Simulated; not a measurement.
# C2V6P2, r2SCAN: a self-consistent calculation at fixed positions

Program: an electronic-structure code (development build), plane waves with its own PAW datasets. The cell is a known structure type with other elements put in, then strained and with its atoms displaced. It was generated, and needn't be a real material.

## Input

Lengths are in Å, energies in eV and positions fractional. Keys for the starting density, mixing and convergence are left out.

```yaml
crystal:
  lattice:
    - [3.044447, -0.015322, 0.013613]
    - [1.547059, -4.939576, -0.002191]
    - [-0.033505, -0.013663, -7.667778]
  atoms:
    - { symbol: C, position: [0.491453, 0.974829, 0.997072] }
    - { symbol: C, position: [0.49177, 0.988141, 0.502866] }
    - { symbol: V, position: [0.122309, 0.756396, 0.948027] }
    - { symbol: V, position: [0.886242, 0.252628, 0.465333] }
    - { symbol: V, position: [0.878786, 0.2748, 0.054315] }
    - { symbol: V, position: [0.12371, 0.750283, 0.548833] }
    - { symbol: P, position: [0.732934, 0.480321, 0.735837] }
    - { symbol: P, position: [0.230294, 0.527277, 0.264865] }
    - { symbol: V, position: [0.445446, 0.116359, 0.747453] }
    - { symbol: V, position: [0.560852, 0.905961, 0.240806] }
kpoints:
  mp_grid: { grid: [6, 4, 3], shift: [0.5, 0.5, 0.5] }
magnetization:
  spin_polarized: false
scf:
  occupations: { method: fermi_dirac }
  lower_state_search: "off"
hamiltonian:
  pseudopotentials: { kind: paw }
  xc: r2scan
basis:
  ecutwfc: 500
```

## Result

- Free energy: -19530.8473 eV per cell, -1953.0847 eV per atom (its zero depends on the PAW datasets)
- Energy extrapolated to zero smearing: -19530.7312 eV per cell
- Valence electrons: 96
- k-points at the start of the run: 36
- Spin: not polarised

Electrons near each atom are the smooth valence density's integral over a sphere (radii in Å: C 1.06, V 1.40, P 1.39). The spheres may overlap, only waves up to 11 Å⁻¹ are summed, and the values aren't ionic charges.

| Atom | Electrons |
|---|---|
| C 1 | 4.31 |
| C 2 | 4.29 |
| V 3 | 12.91 |
| V 4 | 12.84 |
| V 5 | 12.45 |
| V 6 | 12.96 |
| P 7 | 5.12 |
| P 8 | 5.00 |
| V 9 | 12.87 |
| V 10 | 12.85 |

Long-wave Fourier components of the smooth valence density, as the integral over the cell of the density times exp(-iG·r), in electrons:

| h k l | d, Å | Re | Im |
|---|---|---|---|
| 0 0 1 | 7.668 | -0.78 | 1.02 |
| 0 1 0 | 4.932 | 15.5 | -0.16 |
| 0 1 1 | 4.155 | 1.36 | 1.01 |
| 0 1 -1 | 4.141 | -1.51 | 1.14 |
| 0 0 2 | 3.834 | 13.3 | -3.18 |
| 0 1 2 | 3.032 | -7.40 | 0.89 |
| 0 1 -2 | 3.021 | -3.97 | 1.01 |
| 1 1 0 | 2.917 | 1.97 | -0.88 |
| 1 0 0 | 2.901 | 3.99 | -0.38 |
| 1 1 -1 | 2.733 | 7.56 | -2.23 |
| 1 0 -1 | 2.722 | -9.66 | 0.59 |
| 1 1 1 | 2.720 | -9.45 | 0.79 |
| 1 0 1 | 2.704 | 8.15 | 0.12 |
| 0 0 3 | 2.556 | -2.64 | 1.35 |

This state isn't known to be the ground state.
